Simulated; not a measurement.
# La2O2I2Ga4Mn2Co2, PBE: a self-consistent calculation at fixed positions

Program: an electronic-structure code (development build), plane waves with its own PAW datasets. The cell is a stack of two films. It was generated, and needn't be a real material.

## Input

Lengths are in Å, energies in eV and positions fractional. Keys for the starting density, mixing and convergence are left out.

```yaml
crystal:
  lattice:
    - [4.105506, 0.008266, -0.001926]
    - [0.008266, 4.141911, 0.013435]
    - [-0.007353, 0.051299, 15.691545]
  atoms:
    - { symbol: La, position: [0.902094, 0.648275, 0.374475] }
    - { symbol: La, position: [0.328412, 0.10766, 0.206479] }
    - { symbol: O, position: [0.899028, 0.163681, 0.281431] }
    - { symbol: O, position: [0.322635, 0.60445, 0.294998] }
    - { symbol: I, position: [0.875526, 0.605587, 0.097737] }
    - { symbol: I, position: [0.341218, 0.104119, 0.485275] }
    - { symbol: Ga, position: [0.5421, 0.869923, 0.657347] }
    - { symbol: Ga, position: [0.988033, 0.391027, 0.841231] }
    - { symbol: Ga, position: [0.004468, 0.406621, 0.660446] }
    - { symbol: Ga, position: [0.469331, 0.881629, 0.85353] }
    - { symbol: Mn, position: [0.002519, 0.879602, 0.75765] }
    - { symbol: Mn, position: [0.49921, 0.382645, 0.938983] }
    - { symbol: Co, position: [0.456287, 0.380538, 0.747328] }
    - { symbol: Co, position: [0.993774, 0.881087, 0.929011] }
kpoints:
  mp_grid: { grid: [5, 4, 2], shift: [0.5, 0.0, 0.0] }
magnetization:
  spin_polarized: false
scf:
  occupations: { method: fermi_dirac }
  lower_state_search: "off"
hamiltonian:
  pseudopotentials: { kind: paw }
  xc: pbe
basis:
  ecutwfc: 420
```

## Result

- Free energy: -61849.0987 eV per cell, -4417.7928 eV per atom (its zero depends on the PAW datasets)
- Energy extrapolated to zero smearing: -61848.8198 eV per cell
- Valence electrons: 184
- k-points at the start of the run: 22
- Spin: not polarised

Electrons near each atom are the smooth valence density's integral over a sphere (radii in Å: La 1.40, O 0.95, I 1.40, Ga 1.40, Mn 1.40, Co 1.39). The spheres may overlap, only waves up to 11 Å⁻¹ are summed, and the values aren't ionic charges.

| Atom | Electrons |
|---|---|
| La 1 | 8.32 |
| La 2 | 8.33 |
| O 3 | 5.69 |
| O 4 | 5.69 |
| I 5 | 15.14 |
| I 6 | 15.16 |
| Ga 7 | 12.06 |
| Ga 8 | 12.53 |
| Ga 9 | 12.15 |
| Ga 10 | 12.56 |
| Mn 11 | 14.85 |
| Mn 12 | 14.35 |
| Co 13 | 16.89 |
| Co 14 | 16.66 |

Long-wave Fourier components of the smooth valence density, as its integral over the cell times exp(-iG·r), in electrons:

| h k l | d, Å | Re | Im |
|---|---|---|---|
| 0 0 1 | 15.691 | 19.8 | 46.5 |
| 0 0 2 | 7.846 | -26.0 | 22.0 |
| 0 0 3 | 5.230 | -1.63 | -1.33 |
| 0 1 0 | 4.142 | -2.27 | 2.34 |
| 1 0 0 | 4.106 | 7.27 | -7.62 |
| 0 1 1 | 4.011 | -9.74 | 12.3 |
| 0 1 -1 | 3.998 | -11.6 | 9.23 |
| 1 0 -1 | 3.973 | 8.65 | 18.9 |
| 1 0 1 | 3.971 | 14.1 | 6.65 |
| 0 0 4 | 3.923 | -1.35 | 20.4 |
| 0 1 2 | 3.673 | 7.57 | 9.97 |
| 0 1 -2 | 3.653 | 7.48 | -6.65 |
| 1 0 -2 | 3.639 | -11.4 | 0.95 |
| 1 0 2 | 3.636 | 5.03 | 2.33 |

This state isn't known to be the ground state.
